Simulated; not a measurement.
# InSmAg2, r2SCAN: a self-consistent calculation at fixed positions

Program: an electronic-structure code (development build), plane waves with its own PAW datasets. The cell matches entry 1509651 of the Crystallography Open Database, at 0.993 times its volume per atom.

## Input

Lengths are in Å, energies in eV and positions fractional. Keys for the starting density, mixing and convergence are left out.

```yaml
crystal:
  lattice:
    - [0.0, 3.49169, 3.49169]
    - [3.49169, 0.0, 3.49169]
    - [3.49169, 3.49169, 0.0]
  atoms:
    - { symbol: In, position: [0.0, 0.0, 0.0] }
    - { symbol: Sm, position: [0.5, 0.5, 0.5] }
    - { symbol: Ag, position: [0.25, 0.25, 0.25] }
    - { symbol: Ag, position: [0.75, 0.75, 0.75] }
kpoints:
  mp_grid: { grid: [5, 5, 5], shift: [0.0, 0.0, 0.0] }
magnetization:
  spin_polarized: false
scf:
  occupations: { method: fermi_dirac }
  lower_state_search: standard
hamiltonian:
  pseudopotentials: { kind: paw }
  xc: r2scan
basis:
  ecutwfc: 500
```

## Result

- Free energy: -29074.2568 eV per cell, -7268.5642 eV per atom (its zero depends on the PAW datasets)
- Energy extrapolated to zero smearing: -29074.1521 eV per cell
- Valence electrons: 67
- k-points at the start of the run: 63 (the crystal's symmetry wasn't imposed)
- Spin: not polarised

Electrons near each atom are the smooth valence density's integral over a sphere (radii in Å: In 1.40, Sm 1.40, Ag 1.40). The spheres may overlap, only waves up to 11 Å⁻¹ are summed, and the values aren't ionic charges.

| Atom | Electrons |
|---|---|
| In 1 | 11.50 |
| Sm 2 | 13.75 |
| Ag 3 | 18.16 |
| Ag 4 | 18.16 |

Long-wave Fourier components of the smooth valence density, as its integral over the cell times exp(-iG·r), in electrons:

| h k l | d, Å | Re | Im |
|---|---|---|---|
| 0 1 0 | 4.032 | -1.56 | 0.00 |
| 1 0 0 | 4.032 | -1.56 | 0.00 |
| 0 0 1 | 4.032 | -1.56 | 0.00 |
| 1 1 1 | 4.032 | -1.56 | 0.00 |
| 0 1 1 | 3.492 | -9.48 | 0.00 |
| 1 0 1 | 3.492 | -9.48 | 0.00 |
| 1 1 0 | 3.492 | -9.48 | 0.00 |
| 1 -1 0 | 2.469 | 34.5 | 0.00 |
| 0 1 -1 | 2.469 | 34.5 | 0.00 |
| 1 0 -1 | 2.469 | 34.5 | 0.00 |
| 1 1 2 | 2.469 | 34.5 | 0.00 |
| 1 2 1 | 2.469 | 34.5 | 0.00 |
| 2 1 1 | 2.469 | 34.5 | 0.00 |
| 0 2 1 | 2.106 | -0.51 | 0.00 |

This state isn't known to be the ground state.
